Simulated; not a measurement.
# Zr4Dy8Si8, PBE: a self-consistent calculation at fixed positions

Program: an electronic-structure code (development build), plane waves with its own PAW datasets. The cell is a slab in vacuum. It was generated, and needn't be a real material.

## Input

Lengths are in Å, energies in eV and positions fractional. Keys for the starting density, mixing and convergence are left out.

```yaml
crystal:
  lattice:
    - [7.03138, 0.0, 0.0]
    - [0.085493, -4.228822, 0.0]
    - [0.0, 0.0, 26.904048]
  atoms:
    - { symbol: Zr, position: [0.971414, 0.016389, 0.151401] }
    - { symbol: Zr, position: [0.970066, 0.072498, 0.424331] }
    - { symbol: Zr, position: [0.509595, 0.99952, 0.009746] }
    - { symbol: Zr, position: [0.514576, 0.018934, 0.298347] }
    - { symbol: Dy, position: [0.165662, 0.468838, 0.063248] }
    - { symbol: Dy, position: [0.164212, 0.57773, 0.334207] }
    - { symbol: Dy, position: [0.319058, 0.535497, 0.199385] }
    - { symbol: Dy, position: [0.295352, 0.622939, 0.474015] }
    - { symbol: Dy, position: [0.81636, 0.543922, 0.23472] }
    - { symbol: Dy, position: [0.831915, 0.57116, 0.506753] }
    - { symbol: Dy, position: [0.664978, 0.530691, 0.102374] }
    - { symbol: Dy, position: [0.658976, 0.541019, 0.377766] }
    - { symbol: Si, position: [0.36047, 0.013175, 0.121291] }
    - { symbol: Si, position: [0.39074, 0.083038, 0.38973] }
    - { symbol: Si, position: [0.128898, 0.035433, 0.249898] }
    - { symbol: Si, position: [0.086605, 0.048431, 0.526057] }
    - { symbol: Si, position: [0.621748, 0.974382, 0.172599] }
    - { symbol: Si, position: [0.575138, 0.137178, 0.454401] }
    - { symbol: Si, position: [0.890935, 0.009517, 0.052203] }
    - { symbol: Si, position: [0.91729, 0.069213, 0.324072] }
kpoints:
  mp_grid: { grid: [3, 4, 1], shift: [0.5, 0.0, 0.0] }
magnetization:
  spin_polarized: false
scf:
  occupations: { method: fermi_dirac }
  lower_state_search: "off"
hamiltonian:
  pseudopotentials: { kind: paw }
  xc: pbe
basis:
  ecutwfc: 420
```

## Result

- Free energy: -106640.5357 eV per cell, -5332.0268 eV per atom (its zero depends on the PAW datasets)
- Energy extrapolated to zero smearing: -106637.5360 eV per cell
- Valence electrons: 240
- k-points at the start of the run: 7
- Spin: not polarised

Electrons near each atom are the smooth valence density's integral over a sphere (radii in Å: Zr 1.40, Dy 1.40, Si 1.40). The spheres may overlap, only waves up to 11 Å⁻¹ are summed, and the values aren't ionic charges.

| Atom | Electrons |
|---|---|
| Zr 1 | 10.10 |
| Zr 2 | 10.01 |
| Zr 3 | 9.78 |
| Zr 4 | 9.98 |
| Dy 5 | 17.93 |
| Dy 6 | 18.00 |
| Dy 7 | 17.96 |
| Dy 8 | 17.95 |
| Dy 9 | 17.94 |
| Dy 10 | 17.95 |
| Dy 11 | 18.01 |
| Dy 12 | 18.06 |
| Si 13 | 3.48 |
| Si 14 | 3.67 |
| Si 15 | 3.41 |
| Si 16 | 3.24 |
| Si 17 | 3.65 |
| Si 18 | 3.55 |
| Si 19 | 3.28 |
| Si 20 | 3.48 |

Long-wave Fourier components of the smooth valence density, as its integral over the cell times exp(-iG·r), in electrons:

| h k l | d, Å | Re | Im |
|---|---|---|---|
| 0 0 1 | 26.904 | -20.8 | -137 |
| 0 0 2 | 13.452 | 20.6 | -4.86 |
| 0 0 3 | 8.968 | -20.9 | -41.4 |
| 1 0 0 | 7.030 | 3.52 | 2.22 |
| 1 0 1 | 6.802 | -11.1 | -4.68 |
| 1 0 -1 | 6.802 | -12.5 | -5.31 |
| 0 0 4 | 6.726 | 12.7 | -7.37 |
| 1 0 2 | 6.231 | 3.96 | -5.55 |
| 1 0 -2 | 6.231 | -0.06 | 3.64 |
| 1 0 3 | 5.533 | -14.6 | -3.24 |
| 1 0 -3 | 5.533 | -11.7 | -10.5 |
| 0 0 5 | 5.381 | -17.7 | -12.2 |
| 1 0 4 | 4.860 | 3.96 | -12.7 |
| 1 0 -4 | 4.860 | 6.16 | -2.23 |

This state isn't known to be the ground state.
